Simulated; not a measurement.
# ClBi2Ga4Yb, PBE: a self-consistent calculation at fixed positions

Program: an electronic-structure code (development build), plane waves with its own PAW datasets. The cell is a known structure type with other elements put in, then strained and with its atoms displaced. It was generated, and needn't be a real material.

## Input

Lengths are in Å, energies in eV and positions fractional. Keys for the starting density, mixing and convergence are left out.

```yaml
crystal:
  lattice:
    - [4.164482, 0.092401, 0.035646]
    - [0.092401, 3.965052, -0.069437]
    - [0.082465, -0.160641, 9.995015]
  atoms:
    - { symbol: Cl, position: [0.970462, 0.982822, 0.504784] }
    - { symbol: Bi, position: [0.488202, 0.520749, 0.722635] }
    - { symbol: Bi, position: [0.498121, 0.492261, 0.27433] }
    - { symbol: Ga, position: [0.512062, 0.008617, 0.84518] }
    - { symbol: Ga, position: [0.023004, 0.49879, 0.851696] }
    - { symbol: Ga, position: [0.482883, 0.001785, 0.144928] }
    - { symbol: Ga, position: [0.985223, 0.521508, 0.149002] }
    - { symbol: Yb, position: [0.990011, 0.003333, 0.007855] }
kpoints:
  mp_grid: { grid: [4, 5, 2], shift: [0.5, 0.5, 0.5] }
magnetization:
  spin_polarized: false
scf:
  occupations: { method: fermi_dirac }
  lower_state_search: "off"
hamiltonian:
  pseudopotentials: { kind: paw }
  xc: pbe
basis:
  ecutwfc: 420
```

## Result

- Free energy: -54789.4804 eV per cell, -6848.6850 eV per atom (its zero depends on the PAW datasets)
- Energy extrapolated to zero smearing: -54789.4035 eV per cell
- Valence electrons: 113
- k-points at the start of the run: 20
- Spin: not polarised

Electrons near each atom are the smooth valence density's integral over a sphere (radii in Å: Cl 1.28, Bi 1.40, Ga 1.40, Yb 1.40). The spheres may overlap, only waves up to 11 Å⁻¹ are summed, and the values aren't ionic charges.

| Atom | Electrons |
|---|---|
| Cl 1 | 6.13 |
| Bi 2 | 13.30 |
| Bi 3 | 13.25 |
| Ga 4 | 12.74 |
| Ga 5 | 12.63 |
| Ga 6 | 12.79 |
| Ga 7 | 12.74 |
| Yb 8 | 22.96 |

Long-wave Fourier components of the smooth valence density, as its integral over the cell times exp(-iG·r), in electrons:

| h k l | d, Å | Re | Im |
|---|---|---|---|
| 0 0 1 | 9.989 | 41.3 | -0.55 |
| 0 0 2 | 4.995 | -8.98 | -3.19 |
| 1 0 0 | 4.161 | 3.52 | 0.38 |
| 0 1 0 | 3.960 | 3.95 | 1.58 |
| 1 0 1 | 3.866 | 18.4 | -1.33 |
| 1 0 -1 | 3.817 | 16.2 | 1.11 |
| 0 1 -1 | 3.725 | 17.1 | -0.25 |
| 0 1 1 | 3.639 | 16.5 | -0.99 |
| 0 0 3 | 3.330 | -14.9 | -3.58 |
| 1 0 2 | 3.225 | 37.7 | 1.28 |
| 1 0 -2 | 3.169 | 36.3 | 3.87 |
| 0 1 -2 | 3.156 | 33.9 | 1.39 |
| 0 1 2 | 3.053 | 37.0 | -2.76 |
| 1 1 0 | 2.937 | -0.90 | 3.61 |

This state isn't known to be the ground state.
